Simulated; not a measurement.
# Fe2Ni2O8, a composed functional: a self-consistent calculation at fixed positions

Program: an electronic-structure code (development build), plane waves with its own PAW datasets. The cell is a known structure type with other elements put in, at an estimated volume. It was generated, and needn't be a real material.

## Input

Lengths are in Å, energies in eV and positions fractional. Keys for the starting density, mixing and convergence are left out.

```yaml
crystal:
  lattice:
    - [2.64082685, 4.05705052, 0.0]
    - [2.64082685, -4.05705052, 0.0]
    - [0.0, 0.0, -6.44253857]
  atoms:
    - { symbol: Fe, position: [0.0, 0.0, 0.0] }
    - { symbol: Fe, position: [0.0, 0.0, 0.5] }
    - { symbol: Ni, position: [0.355, 0.645, 0.75] }
    - { symbol: Ni, position: [0.645, 0.355, 0.25] }
    - { symbol: O, position: [0.24, 0.76, 0.97] }
    - { symbol: O, position: [0.76, 0.24, 0.47] }
    - { symbol: O, position: [0.76, 0.24, 0.03] }
    - { symbol: O, position: [0.24, 0.76, 0.53] }
    - { symbol: O, position: [0.24, 0.28, 0.75] }
    - { symbol: O, position: [0.76, 0.72, 0.25] }
    - { symbol: O, position: [0.28, 0.24, 0.25] }
    - { symbol: O, position: [0.72, 0.76, 0.75] }
kpoints:
  mp_grid: { grid: [4, 4, 3], shift: [0.5, 0.5, 0.0] }
magnetization:
  spin_polarized: false
scf:
  occupations: { method: cold, width: 0.017 }
  lower_state_search: "off"
hamiltonian:
  pseudopotentials: { kind: paw }
  xc: { exchange: r2scan, correlation: pbe }
basis:
  ecutwfc: 500
```

## Result

- Free energy: -25191.7131 eV per cell, -2099.3094 eV per atom (its zero depends on the PAW datasets)
- Energy extrapolated to zero smearing: -25191.7128 eV per cell
- Valence electrons: 116
- k-points at the start of the run: 12
- Spin: not polarised

Electrons near each atom are the smooth valence density's integral over a sphere (radii in Å: Fe 1.40, Ni 1.38, O 0.95). The spheres may overlap, only waves up to 11 Å⁻¹ are summed, and the values aren't ionic charges.

| Atom | Electrons |
|---|---|
| Fe 1 | 15.70 |
| Fe 2 | 15.70 |
| Ni 3 | 20.39 |
| Ni 4 | 20.39 |
| O 5 | 5.61 |
| O 6 | 5.61 |
| O 7 | 5.61 |
| O 8 | 5.61 |
| O 9 | 5.72 |
| O 10 | 5.72 |
| O 11 | 5.72 |
| O 12 | 5.72 |

Long-wave Fourier components of the smooth valence density, as its integral over the cell times exp(-iG·r), in electrons:

| h k l | d, Å | Re | Im |
|---|---|---|---|
| 0 1 0 | 4.426 | 7.75 | 0.00 |
| 1 0 0 | 4.426 | 7.75 | 0.00 |
| 1 -1 0 | 4.057 | 17.7 | 0.00 |
| 0 1 1 | 3.648 | -26.5 | 0.00 |
| 0 1 -1 | 3.648 | 26.5 | 0.00 |
| 1 0 1 | 3.648 | 26.5 | 0.00 |
| 1 0 -1 | 3.648 | -26.5 | 0.00 |
| 1 -1 1 | 3.433 | -31.4 | 0.00 |
| 1 -1 -1 | 3.433 | 31.4 | 0.00 |
| 0 0 2 | 3.221 | -5.38 | 0.00 |
| 1 1 0 | 2.641 | 45.7 | 0.00 |
| 0 1 2 | 2.605 | 37.8 | 0.00 |
| 0 1 -2 | 2.605 | 37.8 | 0.00 |
| 1 0 2 | 2.605 | 37.8 | 0.00 |

This state isn't known to be the ground state.
